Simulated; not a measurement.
# Hf3IrBr3, PBE: a self-consistent calculation at fixed positions

Program: an electronic-structure code (development build), plane waves with its own PAW datasets. The cell is a known structure type with other elements put in, at an estimated volume. It was generated, and needn't be a real material.

## Input

Lengths are in Å, energies in eV and positions fractional. Keys for the starting density, mixing and convergence are left out.

```yaml
crystal:
  lattice:
    - [5.636071, 0.0, 0.0]
    - [0.0, 5.636071, 0.0]
    - [0.0, 0.0, 5.636071]
  atoms:
    - { symbol: Hf, position: [0.5, 0.5, 0.0] }
    - { symbol: Hf, position: [0.0, 0.5, 0.5] }
    - { symbol: Hf, position: [0.5, 0.0, 0.5] }
    - { symbol: Ir, position: [0.5, 0.5, 0.5] }
    - { symbol: Br, position: [0.5, 0.0, 0.0] }
    - { symbol: Br, position: [0.0, 0.5, 0.0] }
    - { symbol: Br, position: [0.0, 0.0, 0.5] }
kpoints:
  mp_grid: { grid: [3, 3, 3], shift: [0.0, 0.0, 0.0] }
magnetization:
  spin_polarized: false
scf:
  occupations: { method: fermi_dirac, width: 0.0362 }
  lower_state_search: "off"
hamiltonian:
  pseudopotentials: { kind: paw }
  xc: pbe
basis:
  ecutwfc: 420
```

## Result

- Free energy: -67451.7368 eV per cell, -9635.9624 eV per atom (its zero depends on the PAW datasets)
- Energy extrapolated to zero smearing: -67451.7245 eV per cell
- Valence electrons: 116
- k-points at the start of the run: 4
- Spin: not polarised

Electrons near each atom are the smooth valence density's integral over a sphere (radii in Å: Hf 1.40, Ir 1.40, Br 1.40). The spheres may overlap, only waves up to 11 Å⁻¹ are summed, and the values aren't ionic charges.

| Atom | Electrons |
|---|---|
| Hf 1 | 23.75 |
| Hf 2 | 23.75 |
| Hf 3 | 23.75 |
| Ir 4 | 15.97 |
| Br 5 | 6.18 |
| Br 6 | 6.18 |
| Br 7 | 6.18 |

Long-wave Fourier components of the smooth valence density, as its integral over the cell times exp(-iG·r), in electrons:

| h k l | d, Å | Re | Im |
|---|---|---|---|
| 0 0 1 | 5.636 | -32.0 | 0.00 |
| 0 1 0 | 5.636 | -32.0 | 0.00 |
| 1 0 0 | 5.636 | -32.0 | 0.00 |
| 0 1 1 | 3.985 | -11.6 | 0.00 |
| 0 1 -1 | 3.985 | -11.6 | 0.00 |
| 1 0 1 | 3.985 | -11.6 | 0.00 |
| 1 0 -1 | 3.985 | -11.6 | 0.00 |
| 1 1 0 | 3.985 | -11.6 | 0.00 |
| 1 -1 0 | 3.985 | -11.6 | 0.00 |
| 1 1 1 | 3.254 | 34.1 | 0.00 |
| 1 1 -1 | 3.254 | 34.1 | 0.00 |
| 1 -1 1 | 3.254 | 34.1 | 0.00 |
| 1 -1 -1 | 3.254 | 34.1 | 0.00 |
| 0 0 2 | 2.818 | 66.2 | 0.00 |

This state isn't known to be the ground state.
